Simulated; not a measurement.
# PbCdYb2, PBE: a self-consistent calculation at fixed positions

Program: an electronic-structure code (development build), plane waves with its own PAW datasets. The cell is a known structure type with other elements put in, then strained and with its atoms displaced. It was generated, and needn't be a real material.

## Input

Lengths are in Å, energies in eV and positions fractional. Keys for the starting density, mixing and convergence are left out.

```yaml
crystal:
  lattice:
    - [-0.028689, 3.665056, 3.655134]
    - [3.656732, 0.016983, 3.609462]
    - [3.683682, 3.646335, -0.009967]
  atoms:
    - { symbol: Pb, position: [0.479861, 0.544791, 0.499356] }
    - { symbol: Cd, position: [0.97441, 0.05705, 0.972145] }
    - { symbol: Yb, position: [0.272031, 0.192591, 0.23862] }
    - { symbol: Yb, position: [0.790391, 0.718227, 0.784418] }
kpoints:
  mp_grid: { grid: [4, 4, 4], shift: [0.0, 0.0, 0.0] }
magnetization:
  spin_polarized: false
scf:
  occupations: { method: fermi_dirac }
  lower_state_search: "off"
hamiltonian:
  pseudopotentials: { kind: paw }
  xc: pbe
basis:
  ecutwfc: 420
```

## Result

- Free energy: -47751.4745 eV per cell, -11937.8686 eV per atom (its zero depends on the PAW datasets)
- Energy extrapolated to zero smearing: -47751.4033 eV per cell
- Valence electrons: 82
- k-points at the start of the run: 36
- Spin: not polarised

Electrons near each atom are the smooth valence density's integral over a sphere (radii in Å: Pb 1.40, Cd 1.40, Yb 1.40). The spheres may overlap, only waves up to 11 Å⁻¹ are summed, and the values aren't ionic charges.

| Atom | Electrons |
|---|---|
| Pb 1 | 12.30 |
| Cd 2 | 18.90 |
| Yb 3 | 22.18 |
| Yb 4 | 22.16 |

Long-wave Fourier components of the smooth valence density, as its integral over the cell times exp(-iG·r), in electrons:

| h k l | d, Å | Re | Im |
|---|---|---|---|
| 1 0 0 | 4.258 | 8.21 | 0.89 |
| 0 0 1 | 4.228 | 11.4 | 2.36 |
| 1 1 1 | 4.213 | -4.56 | 1.00 |
| 0 1 0 | 4.187 | 8.51 | -2.03 |
| 0 1 1 | 3.684 | -11.2 | -12.7 |
| 1 0 1 | 3.647 | -11.2 | 15.7 |
| 1 1 0 | 3.637 | -12.2 | -7.41 |
| 1 0 -1 | 2.608 | 48.0 | -3.09 |
| 1 -1 0 | 2.592 | 42.7 | -5.23 |
| 1 1 2 | 2.591 | 45.3 | -0.75 |
| 2 1 1 | 2.588 | 45.9 | -3.66 |
| 1 2 1 | 2.569 | 43.3 | 0.95 |
| 0 1 -1 | 2.563 | 43.9 | 2.41 |
| 1 -1 -1 | 2.229 | 9.23 | -0.19 |

This state isn't known to be the ground state.
